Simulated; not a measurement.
# Sb3Ti2Cu, a composed functional: a self-consistent calculation at fixed positions

Program: an electronic-structure code (development build), plane waves with its own PAW datasets. The cell is strained, with displaced atoms. It was generated, and needn't be a real material.

## Input

Lengths are in Å, energies in eV and positions fractional. Keys for the starting density, mixing and convergence are left out.

```yaml
crystal:
  lattice:
    - [4.035625, 0.01004, 0.022326]
    - [0.01004, 3.981787, 0.006438]
    - [0.049186, 0.014183, 8.69087]
  atoms:
    - { symbol: Sb, position: [0.979634, 0.503768, 0.396974] }
    - { symbol: Sb, position: [0.510509, 0.985633, 0.608582] }
    - { symbol: Ti, position: [0.989752, 0.477921, 0.752426] }
    - { symbol: Ti, position: [0.487683, 0.013264, 0.283777] }
    - { symbol: Sb, position: [0.50351, 0.503409, 0.990408] }
    - { symbol: Cu, position: [0.98345, 0.983041, 0.98639] }
kpoints:
  mp_grid: { grid: [5, 5, 2], shift: [0.5, 0.5, 0.5] }
magnetization:
  spin_polarized: false
scf:
  occupations: { method: cold, width: 0.0132 }
  lower_state_search: "off"
hamiltonian:
  pseudopotentials: { kind: paw }
  xc: { exchange: r2scan, correlation: pbe }
basis:
  ecutwfc: 500
```

## Result

- Free energy: -31135.8502 eV per cell, -5189.3084 eV per atom (its zero depends on the PAW datasets)
- Energy extrapolated to zero smearing: -31135.8502 eV per cell
- Valence electrons: 88
- k-points at the start of the run: 25
- Spin: not polarised

Electrons near each atom are the smooth valence density's integral over a sphere (radii in Å: Sb 1.40, Ti 1.40, Cu 1.40). The spheres may overlap, only waves up to 11 Å⁻¹ are summed, and the values aren't ionic charges.

| Atom | Electrons |
|---|---|
| Sb 1 | 13.08 |
| Sb 2 | 13.08 |
| Ti 3 | 10.54 |
| Ti 4 | 10.51 |
| Sb 5 | 13.09 |
| Cu 6 | 18.32 |

Long-wave Fourier components of the smooth valence density, as its integral over the cell times exp(-iG·r), in electrons:

| h k l | d, Å | Re | Im |
|---|---|---|---|
| 0 0 1 | 8.690 | 8.06 | 3.06 |
| 0 0 2 | 4.345 | 15.6 | 8.12 |
| 1 0 0 | 4.035 | 5.17 | 3.94 |
| 0 1 0 | 3.982 | 5.15 | 1.25 |
| 1 0 1 | 3.676 | 6.12 | 4.87 |
| 1 0 -1 | 3.644 | 8.02 | -3.99 |
| 0 1 1 | 3.624 | 3.56 | -1.71 |
| 0 1 -1 | 3.615 | 3.82 | 3.92 |
| 1 0 2 | 2.974 | 4.86 | 17.8 |
| 1 0 -2 | 2.941 | 6.03 | -13.4 |
| 0 1 2 | 2.940 | 6.09 | -9.28 |
| 0 1 -2 | 2.931 | 4.97 | 16.1 |
| 0 0 3 | 2.897 | 33.4 | 3.46 |
| 1 1 0 | 2.841 | -8.17 | 0.18 |

This state isn't known to be the ground state.
